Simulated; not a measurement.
# Co6Sb6, a composed functional: a self-consistent calculation at fixed positions

Program: an electronic-structure code (development build), plane waves with its own PAW datasets. The cell is a slab in vacuum. It was generated, and needn't be a real material.

## Input

Lengths are in Å, energies in eV and positions fractional. Keys for the starting density, mixing and convergence are left out.

```yaml
crystal:
  lattice:
    - [6.640023, 0.0, 0.0]
    - [1.331741, 3.754037, 0.0]
    - [0.0, 0.0, 17.504816]
  atoms:
    - { symbol: Co, position: [0.0661, 0.184314, 0.031429] }
    - { symbol: Co, position: [0.381388, 0.431641, 0.21627] }
    - { symbol: Co, position: [0.709669, 0.725632, 0.368584] }
    - { symbol: Co, position: [0.758501, 0.223678, 0.129186] }
    - { symbol: Co, position: [0.023227, 0.57183, 0.303854] }
    - { symbol: Co, position: [0.327935, 0.920643, 0.45832] }
    - { symbol: Sb, position: [0.337141, 0.417962, 0.058794] }
    - { symbol: Sb, position: [0.707297, 0.720155, 0.217245] }
    - { symbol: Sb, position: [0.969771, 0.162839, 0.379575] }
    - { symbol: Sb, position: [0.81733, 0.683878, 0.024017] }
    - { symbol: Sb, position: [0.065415, 0.091338, 0.176579] }
    - { symbol: Sb, position: [0.404221, 0.476836, 0.375688] }
kpoints:
  mp_grid: { grid: [3, 5, 1], shift: [0.5, 0.0, 0.0] }
magnetization:
  spin_polarized: false
scf:
  occupations: { method: cold, width: 0.1986 }
  lower_state_search: "off"
hamiltonian:
  pseudopotentials: { kind: paw }
  xc: { exchange: pbe, correlation: vwn5 }
basis:
  ecutwfc: 420
```

## Result

- Free energy: -70184.2976 eV per cell, -5848.6915 eV per atom (its zero depends on the PAW datasets)
- Energy extrapolated to zero smearing: -70184.3368 eV per cell
- Valence electrons: 192
- k-points at the start of the run: 8
- Spin: not polarised

Electrons near each atom are the smooth valence density's integral over a sphere (radii in Å: Co 1.39, Sb 1.40). The spheres may overlap, only waves up to 11 Å⁻¹ are summed, and the values aren't ionic charges.

| Atom | Electrons |
|---|---|
| Co 1 | 17.13 |
| Co 2 | 16.38 |
| Co 3 | 16.83 |
| Co 4 | 17.27 |
| Co 5 | 17.13 |
| Co 6 | 16.57 |
| Sb 7 | 13.12 |
| Sb 8 | 13.31 |
| Sb 9 | 13.43 |
| Sb 10 | 13.34 |
| Sb 11 | 13.46 |
| Sb 12 | 13.33 |

Long-wave Fourier components of the smooth valence density, as its integral over the cell times exp(-iG·r), in electrons:

| h k l | d, Å | Re | Im |
|---|---|---|---|
| 0 0 1 | 17.505 | 15.1 | -120 |
| 0 0 2 | 8.752 | 2.73 | 3.07 |
| 1 0 0 | 6.258 | 17.0 | 1.01 |
| 1 0 1 | 5.893 | 25.6 | 2.32 |
| 1 0 -1 | 5.893 | 11.6 | 19.7 |
| 0 0 3 | 5.835 | 20.7 | -41.8 |
| 1 0 2 | 5.091 | 6.09 | -15.3 |
| 1 0 -2 | 5.091 | -1.45 | -10.4 |
| 0 0 4 | 4.376 | -6.32 | 1.17 |
| 1 0 3 | 4.268 | 24.5 | 7.18 |
| 1 0 -3 | 4.268 | 25.0 | 9.17 |
| 1 1 0 | 3.834 | -4.10 | -14.7 |
| 0 1 0 | 3.754 | -18.8 | -7.28 |
| 1 1 1 | 3.745 | 4.83 | 10.4 |

This state isn't known to be the ground state.
